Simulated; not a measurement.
# I4Si8, PBE: a self-consistent calculation at fixed positions

Program: an electronic-structure code (development build), plane waves with its own PAW datasets. The cell is a crystal's, with a point defect. It was generated, and needn't be a real material.

## Input

Lengths are in Å, energies in eV and positions fractional. Keys for the starting density, mixing and convergence are left out.

```yaml
crystal:
  lattice:
    - [4.256978, -0.02003, -4.470879]
    - [-4.205552, 7.159261, 0.081445]
    - [2.082175, 3.617457, 4.443484]
  atoms:
    - { symbol: I, position: [0.020004, 0.004521, 0.006168] }
    - { symbol: I, position: [0.997548, 0.476864, 0.031906] }
    - { symbol: I, position: [0.509013, 0.747466, 0.501815] }
    - { symbol: Si, position: [0.519815, 0.278926, 0.487069] }
    - { symbol: Si, position: [0.390708, 0.849485, 0.900988] }
    - { symbol: Si, position: [0.39598, 0.342997, 0.934929] }
    - { symbol: Si, position: [0.916349, 0.096869, 0.433173] }
    - { symbol: I, position: [0.931034, 0.640164, 0.410034] }
    - { symbol: Si, position: [0.096945, 0.401345, 0.542746] }
    - { symbol: Si, position: [0.045395, 0.860796, 0.583744] }
    - { symbol: Si, position: [0.621912, 0.629161, 0.098226] }
    - { symbol: Si, position: [0.605208, 0.12463, 0.075951] }
kpoints:
  mp_grid: { grid: [3, 3, 3], shift: [0.5, 0.5, 0.0] }
magnetization:
  spin_polarized: false
scf:
  occupations: { method: fermi_dirac }
  lower_state_search: "off"
hamiltonian:
  pseudopotentials: { kind: paw }
  xc: pbe
basis:
  ecutwfc: 420
```

## Result

- Free energy: -35125.3110 eV per cell, -2927.1092 eV per atom (its zero depends on the PAW datasets)
- Energy extrapolated to zero smearing: -35125.2124 eV per cell
- Valence electrons: 100
- k-points at the start of the run: 14
- Spin: not polarised

Electrons near each atom are the smooth valence density's integral over a sphere (radii in Å: I 1.40, Si 1.40). The spheres may overlap, only waves up to 11 Å⁻¹ are summed, and the values aren't ionic charges.

| Atom | Electrons |
|---|---|
| I 1 | 15.07 |
| I 2 | 15.08 |
| I 3 | 15.08 |
| Si 4 | 2.71 |
| Si 5 | 3.09 |
| Si 6 | 3.12 |
| Si 7 | 3.31 |
| I 8 | 15.63 |
| Si 9 | 3.31 |
| Si 10 | 3.76 |
| Si 11 | 3.42 |
| Si 12 | 3.16 |

Long-wave Fourier components of the smooth valence density, as its integral over the cell times exp(-iG·r), in electrons:

| h k l | d, Å | Re | Im |
|---|---|---|---|
| 0 1 0 | 7.463 | -8.13 | 20.0 |
| 1 0 0 | 5.652 | 23.2 | 4.76 |
| 0 0 1 | 5.611 | 1.13 | -10.2 |
| 1 -1 0 | 5.296 | -1.03 | 0.39 |
| 0 1 1 | 5.209 | 10.9 | -15.2 |
| 1 -1 -1 | 4.862 | 6.84 | -5.52 |
| 1 0 -1 | 4.436 | 13.1 | 2.36 |
| 0 1 -1 | 3.998 | 3.06 | -26.1 |
| 1 1 0 | 3.988 | -9.57 | -8.23 |
| 1 -2 -1 | 3.788 | 10.6 | -10.7 |
| 0 2 0 | 3.732 | 7.13 | -7.13 |
| 1 0 1 | 3.644 | 24.6 | -13.4 |
| 1 -2 0 | 3.630 | 24.7 | 3.87 |
| 0 2 1 | 3.584 | 25.2 | 8.09 |

This state isn't known to be the ground state.
